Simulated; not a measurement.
# Lu2YIn, PBE: a self-consistent calculation at fixed positions

Program: an electronic-structure code (development build), plane waves with its own PAW datasets. The cell is a known structure type with other elements put in, then strained and with its atoms displaced. It was generated, and needn't be a real material.

## Input

Lengths are in Å, energies in eV and positions fractional. Keys for the starting density, mixing and convergence are left out.

```yaml
crystal:
  lattice:
    - [-0.014257, 3.444836, 3.480871]
    - [3.466767, -0.007297, 3.473911]
    - [3.455824, 3.426933, 0.003646]
  atoms:
    - { symbol: Lu, position: [0.238796, 0.236119, 0.277485] }
    - { symbol: Lu, position: [0.715196, 0.764963, 0.768688] }
    - { symbol: "Y", position: [0.534014, 0.482187, 0.483878] }
    - { symbol: In, position: [0.991123, 0.013717, 0.995032] }
kpoints:
  mp_grid: { grid: [5, 5, 5], shift: [0.5, 0.0, 0.5] }
magnetization:
  spin_polarized: false
scf:
  occupations: { method: methfessel_paxton, width: 0.0956 }
  lower_state_search: "off"
hamiltonian:
  pseudopotentials: { kind: paw }
  xc: pbe
basis:
  ecutwfc: 420
```

## Result

- Free energy: -38909.7361 eV per cell, -9727.4340 eV per atom (its zero depends on the PAW datasets)
- Energy extrapolated to zero smearing: -38909.7347 eV per cell
- Valence electrons: 74
- k-points at the start of the run: 63
- Spin: not polarised

Electrons near each atom are the smooth valence density's integral over a sphere (radii in Å: Lu 1.40, Y 1.40, In 1.40). The spheres may overlap, only waves up to 11 Å⁻¹ are summed, and the values aren't ionic charges.

| Atom | Electrons |
|---|---|
| Lu 1 | 23.22 |
| Lu 2 | 23.22 |
| Y 3 | 9.31 |
| In 4 | 11.81 |

Long-wave Fourier components of the smooth valence density, as its integral over the cell times exp(-iG·r), in electrons:

| h k l | d, Å | Re | Im |
|---|---|---|---|
| 1 0 0 | 4.012 | -0.37 | 1.62 |
| 0 1 0 | 4.001 | 6.02 | -1.62 |
| 1 1 1 | 3.990 | 2.84 | 0.01 |
| 0 0 1 | 3.984 | 1.34 | -0.26 |
| 1 1 0 | 3.476 | -22.2 | -6.14 |
| 0 1 1 | 3.468 | -22.2 | 6.34 |
| 1 0 1 | 3.439 | -22.3 | 0.07 |
| 1 0 -1 | 2.456 | 38.7 | 7.46 |
| 1 2 1 | 2.454 | 40.0 | -0.29 |
| 1 -1 0 | 2.451 | 39.1 | 3.93 |
| 2 1 1 | 2.449 | 39.6 | 3.67 |
| 0 1 -1 | 2.441 | 39.4 | 3.52 |
| 1 1 2 | 2.433 | 39.4 | -3.82 |
| 2 1 0 | 2.097 | 3.48 | 1.47 |

This state isn't known to be the ground state.
